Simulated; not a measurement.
# Re8B8, PBE: a self-consistent calculation at fixed positions

Program: an electronic-structure code (development build), plane waves with its own PAW datasets. The cell is strained, with displaced atoms. It was generated, and needn't be a real material.

## Input

Lengths are in Å, energies in eV and positions fractional. Keys for the starting density, mixing and convergence are left out.

```yaml
crystal:
  lattice:
    - [-0.024769, 0.035371, 4.078729]
    - [5.360547, -5.404925, 1.963593]
    - [5.174453, 5.194062, -2.026007]
  atoms:
    - { symbol: Re, position: [0.99893, 0.620488, 0.379591] }
    - { symbol: Re, position: [0.631635, 0.121582, 0.608285] }
    - { symbol: Re, position: [0.756418, 0.870885, 0.127467] }
    - { symbol: Re, position: [0.631651, 0.385105, 0.869277] }
    - { symbol: Re, position: [0.029769, 0.380497, 0.637655] }
    - { symbol: Re, position: [0.374065, 0.628056, 0.114747] }
    - { symbol: Re, position: [0.238824, 0.106987, 0.877415] }
    - { symbol: Re, position: [0.367283, 0.887961, 0.388318] }
    - { symbol: B, position: [0.551949, 0.58807, 0.408767] }
    - { symbol: B, position: [0.159263, 0.058549, 0.582949] }
    - { symbol: B, position: [0.202235, 0.924856, 0.081096] }
    - { symbol: B, position: [0.163545, 0.425505, 0.934865] }
    - { symbol: B, position: [0.413829, 0.449976, 0.575114] }
    - { symbol: B, position: [0.867533, 0.552326, 0.079144] }
    - { symbol: B, position: [0.826884, 0.069025, 0.945166] }
    - { symbol: B, position: [0.867958, 0.919947, 0.411221] }
kpoints:
  mp_grid: { grid: [5, 3, 3], shift: [0.0, 0.0, 0.0] }
magnetization:
  spin_polarized: false
scf:
  occupations: { method: fermi_dirac }
  lower_state_search: "off"
hamiltonian:
  pseudopotentials: { kind: paw }
  xc: pbe
basis:
  ecutwfc: 420
```

## Result

- Free energy: -88187.7951 eV per cell, -5511.7372 eV per atom (its zero depends on the PAW datasets)
- Energy extrapolated to zero smearing: -88187.6591 eV per cell
- Valence electrons: 144
- k-points at the start of the run: 23
- Spin: not polarised

Electrons near each atom are the smooth valence density's integral over a sphere (radii in Å: Re 1.40, B 1.15). The spheres may overlap, only waves up to 11 Å⁻¹ are summed, and the values aren't ionic charges.

| Atom | Electrons |
|---|---|
| Re 1 | 14.18 |
| Re 2 | 13.96 |
| Re 3 | 14.15 |
| Re 4 | 14.11 |
| Re 5 | 14.05 |
| Re 6 | 14.13 |
| Re 7 | 14.02 |
| Re 8 | 14.21 |
| B 9 | 3.35 |
| B 10 | 3.38 |
| B 11 | 3.43 |
| B 12 | 3.34 |
| B 13 | 3.31 |
| B 14 | 3.31 |
| B 15 | 3.26 |
| B 16 | 3.48 |

Long-wave Fourier components of the smooth valence density, as its integral over the cell times exp(-iG·r), in electrons:

| h k l | d, Å | Re | Im |
|---|---|---|---|
| 0 1 0 | 7.632 | 0.65 | 2.31 |
| 0 0 1 | 7.335 | -0.53 | 0.53 |
| 0 1 -1 | 5.313 | -50.9 | 2.39 |
| 0 1 1 | 5.264 | 47.4 | -0.93 |
| 1 0 0 | 3.829 | -3.91 | -2.54 |
| 1 0 -1 | 3.818 | -6.51 | 0.40 |
| 0 2 0 | 3.816 | 15.5 | 0.27 |
| 1 1 0 | 3.788 | -5.92 | -0.94 |
| 1 1 -1 | 3.786 | 7.14 | -3.95 |
| 0 0 2 | 3.668 | 11.0 | -0.12 |
| 0 2 -1 | 3.398 | 1.17 | -1.62 |
| 0 2 1 | 3.373 | -1.71 | 2.98 |
| 0 1 -2 | 3.318 | 2.83 | 1.14 |
| 0 1 2 | 3.294 | 2.97 | 2.22 |

This state isn't known to be the ground state.
